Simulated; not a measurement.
# Sb2Pd2I2, HSE06: a self-consistent calculation at fixed positions

Program: an electronic-structure code (development build), plane waves with its own PAW datasets. The cell is a known structure type with other elements put in, at an estimated volume. It was generated, and needn't be a real material.

## Input

Lengths are in Å, energies in eV and positions fractional. Keys for the starting density, mixing and convergence are left out.

```yaml
crystal:
  lattice:
    - [7.05613186, 0.0, 0.0]
    - [0.38134805, 5.56017588, 3.66456567]
    - [-1.09818402, -0.94677076, 3.66456567]
  atoms:
    - { symbol: Sb, position: [0.75337, 0.51507, 0.61913] }
    - { symbol: Sb, position: [0.24663, 0.48493, 0.38087] }
    - { symbol: Pd, position: [0.09445, 0.25352, 0.92048], spin: 1.0 }
    - { symbol: Pd, position: [0.90555, 0.74648, 0.07952], spin: 1.0 }
    - { symbol: I, position: [0.63647, 0.20036, 0.21804] }
    - { symbol: I, position: [0.36353, 0.79964, 0.78196] }
kpoints:
  mp_grid: { grid: [2, 2, 3], shift: [0, 0, 0] }
magnetization:
  spin_polarized: true
scf:
  occupations: { method: fermi_dirac }
hamiltonian:
  pseudopotentials: { kind: paw }
  xc: hse06
basis:
  ecutwfc: 420
```

## Result

The hybrid ran on the mesh above. Its free energy and density were then corrected to a 3×3×5 mesh, by adding the change that a PBE run showed between the two meshes.

- Free energy: -41962.7606 eV per cell, -6993.7934 eV per atom (its zero depends on the PAW datasets)
- Valence electrons: 100
- k-points at the start of the run: 8
- Spin: collinear, with every site's spin moment under 0.01 μB

Electrons near each atom are the smooth valence density's integral over a sphere (radii in Å: Sb 1.40, Pd 1.40, I 1.40). The spheres may overlap, only waves up to 11 Å⁻¹ are summed, and the values aren't ionic charges.

| Atom | Electrons |
|---|---|
| Sb 1 | 12.97 |
| Sb 2 | 12.97 |
| Pd 3 | 17.21 |
| Pd 4 | 17.21 |
| I 5 | 15.08 |
| I 6 | 15.08 |

Long-wave Fourier components of the smooth valence density, as its integral over the cell times exp(-iG·r), in electrons:

| h k l | d, Å | Re | Im |
|---|---|---|---|
| 1 0 0 | 6.698 | 8.02 | 0.00 |
| 0 1 0 | 6.300 | -17.4 | 0.00 |
| 1 1 0 | 4.982 | -6.18 | 0.00 |
| 1 -1 0 | 4.277 | -6.59 | 0.00 |
| 1 0 -1 | 3.665 | 5.27 | 0.00 |
| 0 1 1 | 3.665 | 5.27 | 0.00 |
| 0 0 1 | 3.581 | 13.0 | 0.00 |
| 1 -1 -1 | 3.578 | 13.0 | 0.00 |
| 2 0 0 | 3.349 | -12.7 | 0.00 |
| 2 1 0 | 3.163 | -25.5 | 0.00 |
| 0 2 0 | 3.150 | -23.3 | 0.00 |
| 1 2 0 | 3.033 | 4.82 | 0.00 |
| 1 1 1 | 2.944 | 29.2 | 0.00 |
| 2 0 -1 | 2.943 | 29.1 | 0.00 |

This state isn't known to be the ground state.
